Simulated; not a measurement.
# O6V2B2, r2SCAN: a self-consistent calculation at fixed positions

Program: an electronic-structure code (development build), plane waves with its own PAW datasets. The cell is strained, with displaced atoms. It was generated, and needn't be a real material.

## Input

Lengths are in Å, energies in eV and positions fractional. Keys for the starting density, mixing and convergence are left out.

```yaml
crystal:
  lattice:
    - [2.378822, 4.128651, 0.00505]
    - [-2.39289, 4.136773, -0.012078]
    - [-2.370272, 1.377381, 4.928046]
  atoms:
    - { symbol: O, position: [0.983414, 0.471187, 0.746585] }
    - { symbol: O, position: [0.511191, 0.227666, 0.76407] }
    - { symbol: O, position: [0.217581, 0.817603, 0.70186] }
    - { symbol: O, position: [0.064703, 0.458608, 0.252183] }
    - { symbol: O, position: [0.455811, 0.829394, 0.242747] }
    - { symbol: O, position: [0.742894, 0.189658, 0.204401] }
    - { symbol: V, position: [0.959178, 0.013141, 0.995526] }
    - { symbol: V, position: [0.520791, 0.993978, 0.498368] }
    - { symbol: B, position: [0.250796, 0.522234, 0.736371] }
    - { symbol: B, position: [0.746473, 0.516989, 0.242037] }
kpoints:
  mp_grid: { grid: [5, 5, 4], shift: [0.5, 0.0, 0.0] }
magnetization:
  spin_polarized: false
scf:
  occupations: { method: fermi_dirac }
  lower_state_search: "off"
hamiltonian:
  pseudopotentials: { kind: paw }
  xc: r2scan
basis:
  ecutwfc: 500
```

## Result

- Free energy: -9563.8457 eV per cell, -956.3846 eV per atom (its zero depends on the PAW datasets)
- Energy extrapolated to zero smearing: -9563.6418 eV per cell
- Valence electrons: 68
- k-points at the start of the run: 51
- Spin: not polarised

Electrons near each atom are the smooth valence density's integral over a sphere (radii in Å: O 0.95, V 1.40, B 1.15). The spheres may overlap, only waves up to 11 Å⁻¹ are summed, and the values aren't ionic charges.

| Atom | Electrons |
|---|---|
| O 1 | 5.86 |
| O 2 | 6.02 |
| O 3 | 5.99 |
| O 4 | 5.87 |
| O 5 | 5.82 |
| O 6 | 5.80 |
| V 7 | 12.56 |
| V 8 | 12.20 |
| B 9 | 6.23 |
| B 10 | 4.09 |

Long-wave Fourier components of the smooth valence density, as the integral over the cell of the density times exp(-iG·r), in electrons:

| h k l | d, Å | Re | Im |
|---|---|---|---|
| 0 0 1 | 4.938 | 0.35 | 0.28 |
| 1 1 0 | 3.982 | -1.87 | 2.99 |
| 1 0 0 | 3.981 | 0.33 | 1.16 |
| 0 1 1 | 3.978 | 0.42 | -5.73 |
| 0 1 0 | 3.624 | 12.7 | -2.86 |
| 1 1 1 | 3.606 | 10.5 | 3.62 |
| 1 0 -1 | 3.596 | 8.71 | 2.45 |
| 1 0 1 | 2.764 | 20.5 | 5.00 |
| 1 1 -1 | 2.760 | 21.2 | -0.11 |
| 0 1 2 | 2.750 | 21.5 | 0.76 |
| 0 0 2 | 2.469 | -9.42 | -3.72 |
| 0 1 -1 | 2.417 | 0.12 | -1.96 |
| 1 1 2 | 2.406 | 1.63 | -2.10 |
| 1 0 -2 | 2.400 | -0.17 | 5.05 |

This state isn't known to be the ground state.
